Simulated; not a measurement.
# Ba2Mn2As2F2, r2SCAN: a self-consistent calculation at fixed positions

Program: an electronic-structure code (development build), plane waves with its own PAW datasets. The cell is a known structure type with other elements put in, then strained and with its atoms displaced. It was generated, and needn't be a real material.

## Input

Lengths are in Å, energies in eV and positions fractional. Keys for the starting density, mixing and convergence are left out.

```yaml
crystal:
  lattice:
    - [4.351824, 0.068553, 0.025194]
    - [0.068553, 4.177471, 0.001113]
    - [0.057294, 0.002531, 9.81416]
  atoms:
    - { symbol: Ba, position: [0.301827, 0.269835, 0.338556] }
    - { symbol: Ba, position: [0.718284, 0.814744, 0.651391] }
    - { symbol: Mn, position: [0.301196, 0.807452, 0.982672] }
    - { symbol: Mn, position: [0.809499, 0.211802, 0.987903] }
    - { symbol: As, position: [0.814845, 0.781009, 0.132958] }
    - { symbol: As, position: [0.274301, 0.225968, 0.822635] }
    - { symbol: F, position: [0.290784, 0.778298, 0.48737] }
    - { symbol: F, position: [0.725937, 0.249082, 0.512241] }
kpoints:
  mp_grid: { grid: [4, 4, 2], shift: [0.0, 0.5, 0.0] }
magnetization:
  spin_polarized: false
scf:
  occupations: { method: gaussian, width: 0.0306 }
  lower_state_search: "off"
hamiltonian:
  pseudopotentials: { kind: paw }
  xc: r2scan
basis:
  ecutwfc: 500
```

## Result

- Free energy: -31091.3586 eV per cell, -3886.4198 eV per atom (its zero depends on the PAW datasets)
- Energy extrapolated to zero smearing: -31091.3574 eV per cell
- Valence electrons: 94
- k-points at the start of the run: 16
- Spin: not polarised

Electrons near each atom are the smooth valence density's integral over a sphere (radii in Å: Ba 1.40, Mn 1.40, As 1.40, F 0.96). The spheres may overlap, only waves up to 11 Å⁻¹ are summed, and the values aren't ionic charges.

| Atom | Electrons |
|---|---|
| Ba 1 | 7.35 |
| Ba 2 | 7.44 |
| Mn 3 | 14.30 |
| Mn 4 | 14.32 |
| As 5 | 14.18 |
| As 6 | 14.16 |
| F 7 | 6.75 |
| F 8 | 6.77 |

Long-wave Fourier components of the smooth valence density, as its integral over the cell times exp(-iG·r), in electrons:

| h k l | d, Å | Re | Im |
|---|---|---|---|
| 0 0 1 | 9.814 | 21.3 | 4.63 |
| 0 0 2 | 4.907 | 24.1 | 1.78 |
| 1 0 0 | 4.350 | -1.92 | -0.75 |
| 0 1 0 | 4.176 | 14.1 | -0.99 |
| 1 0 1 | 3.994 | 16.6 | -3.13 |
| 1 0 -1 | 3.960 | -2.75 | 6.00 |
| 0 1 1 | 3.843 | 18.9 | 4.76 |
| 0 1 -1 | 3.842 | -4.11 | -0.49 |
| 1 0 2 | 3.274 | 27.3 | -0.22 |
| 0 0 3 | 3.271 | -1.67 | -1.81 |
| 1 0 -2 | 3.236 | -27.7 | 11.9 |
| 0 1 2 | 3.180 | 28.5 | 3.98 |
| 0 1 -2 | 3.180 | -16.7 | 6.42 |
| 1 1 0 | 3.062 | 3.78 | -1.40 |

This state isn't known to be the ground state.
